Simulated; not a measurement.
# Cr4Cu2C4, a composed functional: a self-consistent calculation at fixed positions

Program: an electronic-structure code (development build), plane waves with its own PAW datasets. The cell is a known structure type with other elements put in, then strained and with its atoms displaced. It was generated, and needn't be a real material.

## Input

Lengths are in Å, energies in eV and positions fractional. Keys for the starting density, mixing and convergence are left out.

```yaml
crystal:
  lattice:
    - [2.848183, -0.003479, 0.03755]
    - [1.42975, -4.610151, -0.058375]
    - [-0.092087, -0.116324, -7.065038]
  atoms:
    - { symbol: Cr, position: [0.106203, 0.75083, 0.91775] }
    - { symbol: Cr, position: [0.854322, 0.273446, 0.395288] }
    - { symbol: Cr, position: [0.829961, 0.315445, 0.074663] }
    - { symbol: Cr, position: [0.130852, 0.722221, 0.591962] }
    - { symbol: Cu, position: [0.394637, 0.15628, 0.745829] }
    - { symbol: Cu, position: [0.569079, 0.780284, 0.256151] }
    - { symbol: C, position: [0.69166, 0.502947, 0.742681] }
    - { symbol: C, position: [0.195962, 0.505469, 0.247911] }
    - { symbol: C, position: [0.505882, 0.977918, 0.001301] }
    - { symbol: C, position: [0.514922, 0.013806, 0.472378] }
kpoints:
  mp_grid: { grid: [4, 2, 2], shift: [0, 0, 0] }
magnetization:
  spin_polarized: false
scf:
  occupations: { method: cold, width: 0.2524 }
hamiltonian:
  pseudopotentials: { kind: paw }
  xc:
    exchange: hjs_pbesol
    correlation: pbesol
    exx: { coeff: 0.259, omega: 0.195 }
basis:
  ecutwfc: 420
```

## Result

The hybrid ran on the mesh above. Its free energy and density were then corrected to a 7×4×3 mesh, by adding the change that a PBEsol run showed between the two meshes.

- Free energy: -27605.8904 eV per cell, -2760.5890 eV per atom (its zero depends on the PAW datasets)
- Valence electrons: 110
- k-points at the start of the run: 12
- Spin: not polarised

Electrons near each atom are the smooth valence density's integral over a sphere (radii in Å: Cr 1.40, Cu 1.40, C 1.06). The spheres may overlap, only waves up to 11 Å⁻¹ are summed, and the values aren't ionic charges.

| Atom | Electrons |
|---|---|
| Cr 1 | 14.48 |
| Cr 2 | 14.49 |
| Cr 3 | 14.06 |
| Cr 4 | 14.17 |
| Cu 5 | 19.28 |
| Cu 6 | 19.84 |
| C 7 | 3.79 |
| C 8 | 4.02 |
| C 9 | 4.08 |
| C 10 | 4.07 |

Long-wave Fourier components of the smooth valence density, as its integral over the cell times exp(-iG·r), in electrons:

| h k l | d, Å | Re | Im |
|---|---|---|---|
| 0 0 1 | 7.060 | 0.49 | -0.93 |
| 0 1 0 | 4.606 | 4.20 | 3.76 |
| 0 1 1 | 3.918 | 5.53 | 7.84 |
| 0 1 -1 | 3.801 | -8.00 | -6.80 |
| 0 0 2 | 3.530 | -13.1 | 1.99 |
| 0 1 2 | 2.848 | -4.32 | 2.91 |
| 0 1 -2 | 2.758 | -5.83 | -4.82 |
| 1 1 0 | 2.723 | -3.29 | -6.08 |
| 1 0 0 | 2.718 | -5.47 | 0.28 |
| 1 0 -1 | 2.567 | -22.4 | -0.33 |
| 1 1 -1 | 2.554 | 25.7 | 2.72 |
| 1 1 1 | 2.527 | -24.0 | -4.94 |
| 1 0 1 | 2.507 | 24.6 | 3.59 |
| 0 0 3 | 2.353 | 8.62 | -0.29 |

This state isn't known to be the ground state.
